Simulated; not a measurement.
# Nd2O2Cl2, PBEsol: a self-consistent calculation at fixed positions

Program: an electronic-structure code (development build), plane waves with its own PAW datasets. The cell is a known structure type with other elements put in, at an estimated volume. It was generated, and needn't be a real material.

## Input

Lengths are in Å, energies in eV and positions fractional. Keys for the starting density, mixing and convergence are left out.

```yaml
crystal:
  lattice:
    - [4.066553, 0.0, 0.0]
    - [0.0, 4.066553, 0.0]
    - [0.0, 0.0, 6.884353]
  atoms:
    - { symbol: Nd, position: [0.0, 0.5, 0.18] }
    - { symbol: Nd, position: [0.5, 0.0, 0.82] }
    - { symbol: O, position: [0.0, 0.0, 0.0] }
    - { symbol: O, position: [0.5, 0.5, 0.0] }
    - { symbol: Cl, position: [0.0, 0.5, 0.64] }
    - { symbol: Cl, position: [0.5, 0.0, 0.36] }
kpoints:
  mp_grid: { grid: [5, 5, 3], shift: [0.0, 0.0, 0.5] }
magnetization:
  spin_polarized: false
scf:
  occupations: { method: fermi_dirac }
  lower_state_search: "off"
hamiltonian:
  pseudopotentials: { kind: paw }
  xc: pbesol
basis:
  ecutwfc: 420
```

## Result

- Free energy: -17724.5147 eV per cell, -2954.0858 eV per atom (its zero depends on the PAW datasets)
- Energy extrapolated to zero smearing: -17723.8861 eV per cell
- Valence electrons: 54
- k-points at the start of the run: 12
- Spin: not polarised

Electrons near each atom are the smooth valence density's integral over a sphere (radii in Å: Nd 1.40, O 0.95, Cl 1.28). The spheres may overlap, only waves up to 11 Å⁻¹ are summed, and the values aren't ionic charges.

| Atom | Electrons |
|---|---|
| Nd 1 | 11.49 |
| Nd 2 | 11.49 |
| O 3 | 5.64 |
| O 4 | 5.64 |
| Cl 5 | 6.21 |
| Cl 6 | 6.21 |

Long-wave Fourier components of the smooth valence density, as its integral over the cell times exp(-iG·r), in electrons:

| h k l | d, Å | Re | Im |
|---|---|---|---|
| 0 0 1 | 6.884 | 13.7 | 0.00 |
| 0 1 1 | 3.501 | 0.00 | 7.48 |
| 0 1 -1 | 3.501 | 0.00 | -7.48 |
| 1 0 1 | 3.501 | 0.00 | -7.48 |
| 1 0 -1 | 3.501 | 0.00 | 7.48 |
| 0 0 2 | 3.442 | -1.43 | 0.00 |
| 1 1 0 | 2.876 | -10.2 | 0.00 |
| 1 -1 0 | 2.876 | -10.2 | 0.00 |
| 1 1 1 | 2.653 | 7.24 | 0.00 |
| 1 1 -1 | 2.653 | 7.24 | 0.00 |
| 1 -1 1 | 2.653 | 7.24 | 0.00 |
| 1 -1 -1 | 2.653 | 7.24 | 0.00 |
| 0 1 2 | 2.627 | 0.00 | 14.0 |
| 0 1 -2 | 2.627 | 0.00 | -14.0 |

This state isn't known to be the ground state.
